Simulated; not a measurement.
# BiAgCs2Br6, r2SCAN: a self-consistent calculation at fixed positions

Program: an electronic-structure code (development build), plane waves with its own PAW datasets. The cell is strained, with displaced atoms. It was generated, and needn't be a real material.

## Input

Lengths are in Å, energies in eV and positions fractional. Keys for the starting density, mixing and convergence are left out.

```yaml
crystal:
  lattice:
    - [-0.065528, 5.595452, 5.500033]
    - [5.660685, -0.097052, 5.531557]
    - [5.625089, 5.59138, -0.061456]
  atoms:
    - { symbol: Bi, position: [0.975121, 0.0031, 0.981813] }
    - { symbol: Ag, position: [0.48012, 0.495138, 0.503526] }
    - { symbol: Cs, position: [0.299769, 0.247983, 0.211508] }
    - { symbol: Cs, position: [0.736288, 0.743347, 0.78868] }
    - { symbol: Br, position: [0.279352, 0.723738, 0.263505] }
    - { symbol: Br, position: [0.264301, 0.7599, 0.739966] }
    - { symbol: Br, position: [0.699434, 0.275307, 0.747668] }
    - { symbol: Br, position: [0.737997, 0.249056, 0.259308] }
    - { symbol: Br, position: [0.240328, 0.25012, 0.754445] }
    - { symbol: Br, position: [0.747461, 0.749554, 0.273073] }
kpoints:
  mp_grid: { grid: [3, 3, 3], shift: [0.5, 0.5, 0.5] }
magnetization:
  spin_polarized: false
scf:
  occupations: { method: fermi_dirac }
  lower_state_search: "off"
hamiltonian:
  pseudopotentials: { kind: paw }
  xc: r2scan
basis:
  ecutwfc: 500
```

## Result

- Free energy: -48156.4210 eV per cell, -4815.6421 eV per atom (its zero depends on the PAW datasets)
- Energy extrapolated to zero smearing: -48156.4209 eV per cell
- Valence electrons: 94
- k-points at the start of the run: 14
- Spin: not polarised

Electrons near each atom are the smooth valence density's integral over a sphere (radii in Å: Bi 1.40, Ag 1.40, Cs 1.40, Br 1.40). The spheres may overlap, only waves up to 11 Å⁻¹ are summed, and the values aren't ionic charges.

| Atom | Electrons |
|---|---|
| Bi 1 | 12.57 |
| Ag 2 | 18.03 |
| Cs 3 | 6.68 |
| Cs 4 | 6.67 |
| Br 5 | 6.14 |
| Br 6 | 6.10 |
| Br 7 | 6.12 |
| Br 8 | 6.10 |
| Br 9 | 6.13 |
| Br 10 | 6.12 |

Long-wave Fourier components of the smooth valence density, as its integral over the cell times exp(-iG·r), in electrons:

| h k l | d, Å | Re | Im |
|---|---|---|---|
| 0 1 0 | 6.553 | -6.33 | -0.81 |
| 1 0 0 | 6.503 | -10.9 | -0.13 |
| 0 0 1 | 6.499 | -3.41 | 1.77 |
| 1 1 1 | 6.404 | -5.28 | 0.58 |
| 0 1 1 | 5.675 | 27.2 | -0.08 |
| 1 0 1 | 5.641 | 27.1 | 5.42 |
| 1 1 0 | 5.546 | 26.8 | 5.17 |
| 1 -1 0 | 4.037 | 25.7 | 1.51 |
| 0 1 -1 | 3.988 | 25.1 | -1.65 |
| 1 0 -1 | 3.977 | 24.1 | 1.50 |
| 1 1 2 | 3.965 | 24.1 | 3.58 |
| 1 2 1 | 3.955 | 24.8 | 5.36 |
| 2 1 1 | 3.922 | 24.1 | 4.84 |
| 0 2 1 | 3.430 | -8.18 | 0.07 |

This state isn't known to be the ground state.
